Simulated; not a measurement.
# Ga2Na2P4K3, r2SCAN: a self-consistent calculation at fixed positions

Program: an electronic-structure code (development build), plane waves with its own PAW datasets. The cell is a crystal's, with a point defect. It was generated, and needn't be a real material.

## Input

Lengths are in Å, energies in eV and positions fractional. Keys for the starting density, mixing and convergence are left out.

```yaml
crystal:
  lattice:
    - [0.021975, 0.0187, 6.504101]
    - [6.710825, 0.033279, 0.022703]
    - [3.380885, 7.411991, -3.219533]
  atoms:
    - { symbol: Ga, position: [0.746178, 0.503301, 0.001291] }
    - { symbol: Ga, position: [0.253081, 0.495937, 0.007119] }
    - { symbol: Na, position: [0.254018, 0.003927, 0.999429] }
    - { symbol: Na, position: [0.735439, 0.011129, 0.995949] }
    - { symbol: P, position: [0.591696, 0.603517, 0.18246] }
    - { symbol: P, position: [0.410394, 0.399194, 0.814555] }
    - { symbol: P, position: [0.911199, 0.79088, 0.811376] }
    - { symbol: P, position: [0.101029, 0.222539, 0.180319] }
    - { symbol: K, position: [0.815371, 0.41239, 0.642076] }
    - { symbol: K, position: [0.681355, 0.062921, 0.350863] }
    - { symbol: K, position: [0.32455, 0.933044, 0.653325] }
kpoints:
  mp_grid: { grid: [3, 3, 3], shift: [0.0, 0.5, 0.5] }
magnetization:
  spin_polarized: false
scf:
  occupations: { method: fermi_dirac, width: 0.0245 }
  lower_state_search: "off"
hamiltonian:
  pseudopotentials: { kind: paw }
  xc: r2scan
basis:
  ecutwfc: 500
```

## Result

- Free energy: -18226.7104 eV per cell, -1656.9737 eV per atom (its zero depends on the PAW datasets)
- Energy extrapolated to zero smearing: -18226.6968 eV per cell
- Valence electrons: 91
- k-points at the start of the run: 14
- Spin: not polarised

Electrons near each atom are the smooth valence density's integral over a sphere (radii in Å: Ga 1.40, Na 1.40, P 1.39, K 1.40). The spheres may overlap, only waves up to 11 Å⁻¹ are summed, and the values aren't ionic charges.

| Atom | Electrons |
|---|---|
| Ga 1 | 12.02 |
| Ga 2 | 12.08 |
| Na 3 | 8.30 |
| Na 4 | 8.29 |
| P 5 | 4.40 |
| P 6 | 4.39 |
| P 7 | 4.39 |
| P 8 | 4.40 |
| K 9 | 7.82 |
| K 10 | 7.82 |
| K 11 | 7.82 |

Long-wave Fourier components of the smooth valence density, as its integral over the cell times exp(-iG·r), in electrons:

| h k l | d, Å | Re | Im |
|---|---|---|---|
| 0 0 1 | 7.404 | 33.8 | 5.98 |
| 0 1 1 | 6.135 | -17.6 | -2.34 |
| 0 1 0 | 6.090 | -4.65 | -4.52 |
| 1 0 0 | 5.967 | -5.05 | 6.62 |
| 1 0 -1 | 5.942 | -4.41 | -6.82 |
| 1 1 0 | 4.686 | -0.30 | -6.43 |
| 1 -1 -1 | 4.655 | -1.27 | 6.63 |
| 0 1 2 | 3.995 | -6.07 | 6.53 |
| 1 1 1 | 3.979 | 4.09 | 4.60 |
| 0 1 -1 | 3.958 | -6.82 | 4.17 |
| 1 -1 -2 | 3.946 | 4.36 | -3.84 |
| 1 0 1 | 3.943 | 4.07 | -1.99 |
| 1 1 -1 | 3.940 | -5.81 | 2.48 |
| 1 -1 0 | 3.936 | -4.54 | -3.31 |

This state isn't known to be the ground state.
